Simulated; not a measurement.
# Li15Cl16, r2SCAN: a self-consistent calculation at fixed positions

Program: an electronic-structure code (development build), plane waves with its own PAW datasets. The cell is a crystal's, with a point defect. It was generated, and needn't be a real material.

## Input

Lengths are in Å, energies in eV and positions fractional. Keys for the starting density, mixing and convergence are left out.

```yaml
crystal:
  lattice:
    - [-5.11512582, 5.11512582, 5.11512582]
    - [5.11512582, -5.11512582, 5.11512582]
    - [5.11512582, 5.11512582, -5.11512582]
  atoms:
    - { symbol: Li, position: [0.0, 0.25, 0.75] }
    - { symbol: Li, position: [0.0, 0.5, 0.5] }
    - { symbol: Li, position: [0.0, 0.75, 0.25] }
    - { symbol: Li, position: [0.25, 0.0, 0.75] }
    - { symbol: Li, position: [0.25, 0.25, 0.5] }
    - { symbol: Li, position: [0.25, 0.5, 0.25] }
    - { symbol: Li, position: [0.25, 0.75, 0.0] }
    - { symbol: Li, position: [0.5, 0.0, 0.5] }
    - { symbol: Li, position: [0.5, 0.25, 0.25] }
    - { symbol: Li, position: [0.5, 0.5, 0.0] }
    - { symbol: Li, position: [0.5, 0.75, 0.75] }
    - { symbol: Li, position: [0.75, 0.0, 0.25] }
    - { symbol: Li, position: [0.75, 0.25, 0.0] }
    - { symbol: Li, position: [0.75, 0.5, 0.75] }
    - { symbol: Li, position: [0.75, 0.75, 0.5] }
    - { symbol: Cl, position: [0.5, 0.5, 0.5] }
    - { symbol: Cl, position: [0.5, 0.75, 0.25] }
    - { symbol: Cl, position: [0.5, 0.0, 0.0] }
    - { symbol: Cl, position: [0.5, 0.25, 0.75] }
    - { symbol: Cl, position: [0.75, 0.5, 0.25] }
    - { symbol: Cl, position: [0.744516227, 0.744516227, 0.0], spin: 0.1667 }
    - { symbol: Cl, position: [0.744516227, 0.0, 0.744516227], spin: 0.1667 }
    - { symbol: Cl, position: [0.75, 0.25, 0.5] }
    - { symbol: Cl, position: [0.0, 0.5, 0.0] }
    - { symbol: Cl, position: [0.0, 0.744516227, 0.744516227], spin: 0.1667 }
    - { symbol: Cl, position: [0.0, 0.0, 0.5] }
    - { symbol: Cl, position: [0.0, 0.255483773, 0.255483773], spin: 0.1667 }
    - { symbol: Cl, position: [0.25, 0.5, 0.75] }
    - { symbol: Cl, position: [0.25, 0.75, 0.5] }
    - { symbol: Cl, position: [0.255483773, 0.0, 0.255483773], spin: 0.1667 }
    - { symbol: Cl, position: [0.255483773, 0.255483773, 0.0], spin: 0.1667 }
kpoints:
  mp_grid: { grid: [3, 3, 3], shift: [0.5, 0.5, 0.5] }
magnetization:
  spin_polarized: true
scf:
  occupations: { method: gaussian, width: 0.0124 }
hamiltonian:
  pseudopotentials: { kind: paw }
  xc: r2scan
basis:
  ecutwfc: 500
```

## Result

- Free energy: -20474.2034 eV per cell, -660.4582 eV per atom (its zero depends on the PAW datasets)
- Energy extrapolated to zero smearing: -20474.2019 eV per cell
- Valence electrons: 157
- k-points at the start of the run: 4
- Spin: collinear
- Total spin moment of the cell: about 1.0 μB

Electrons near each atom are the smooth valence density's integral over a sphere (radii in Å: Li 1.40, Cl 1.28). The spheres may overlap, only waves up to 11 Å⁻¹ are summed, and the values aren't ionic charges. The spin moments are the program's own, from other spheres that don't overlap.

| Atom | Electrons | Spin moment, μB |
|---|---|---|
| Li 1 | 2.65 | 0.00 |
| Li 2 | 2.70 | 0.00 |
| Li 3 | 2.65 | 0.00 |
| Li 4 | 2.65 | 0.00 |
| Li 5 | 2.65 | 0.00 |
| Li 6 | 2.65 | 0.00 |
| Li 7 | 2.65 | 0.00 |
| Li 8 | 2.70 | 0.00 |
| Li 9 | 2.65 | 0.00 |
| Li 10 | 2.70 | 0.00 |
| Li 11 | 2.65 | 0.00 |
| Li 12 | 2.65 | 0.00 |
| Li 13 | 2.65 | 0.00 |
| Li 14 | 2.65 | 0.00 |
| Li 15 | 2.65 | 0.00 |
| Cl 16 | 6.28 | 0.02 |
| Cl 17 | 6.28 | 0.03 |
| Cl 18 | 6.28 | 0.02 |
| Cl 19 | 6.28 | 0.03 |
| Cl 20 | 6.28 | 0.03 |
| Cl 21 | 6.23 | 0.10 |
| Cl 22 | 6.23 | 0.10 |
| Cl 23 | 6.28 | 0.03 |
| Cl 24 | 6.28 | 0.02 |
| Cl 25 | 6.23 | 0.10 |
| Cl 26 | 6.28 | 0.02 |
| Cl 27 | 6.23 | 0.10 |
| Cl 28 | 6.28 | 0.03 |
| Cl 29 | 6.28 | 0.03 |
| Cl 30 | 6.23 | 0.10 |
| Cl 31 | 6.23 | 0.10 |

Long-wave Fourier components of the smooth valence density, as its integral over the cell times exp(-iG·r), in electrons:

| h k l | d, Å | Re | Im |
|---|---|---|---|
| 0 0 1 | 7.234 | -3.41 | 0.00 |
| 0 1 0 | 7.234 | -3.41 | 0.00 |
| 0 1 -1 | 7.234 | -3.41 | 0.00 |
| 1 0 0 | 7.234 | -3.41 | 0.00 |
| 1 0 -1 | 7.234 | -3.41 | 0.00 |
| 1 -1 0 | 7.234 | -3.41 | 0.00 |
| 1 1 -1 | 5.115 | -2.21 | 0.00 |
| 1 -1 1 | 5.115 | -2.21 | 0.00 |
| 1 -1 -1 | 5.115 | -2.21 | 0.00 |
| 0 1 1 | 4.176 | -2.77 | 0.00 |
| 0 1 -2 | 4.176 | -2.77 | 0.00 |
| 0 2 -1 | 4.176 | -2.77 | 0.00 |
| 1 0 1 | 4.176 | -2.77 | 0.00 |
| 1 0 -2 | 4.176 | -2.77 | 0.00 |

This state isn't known to be the ground state.
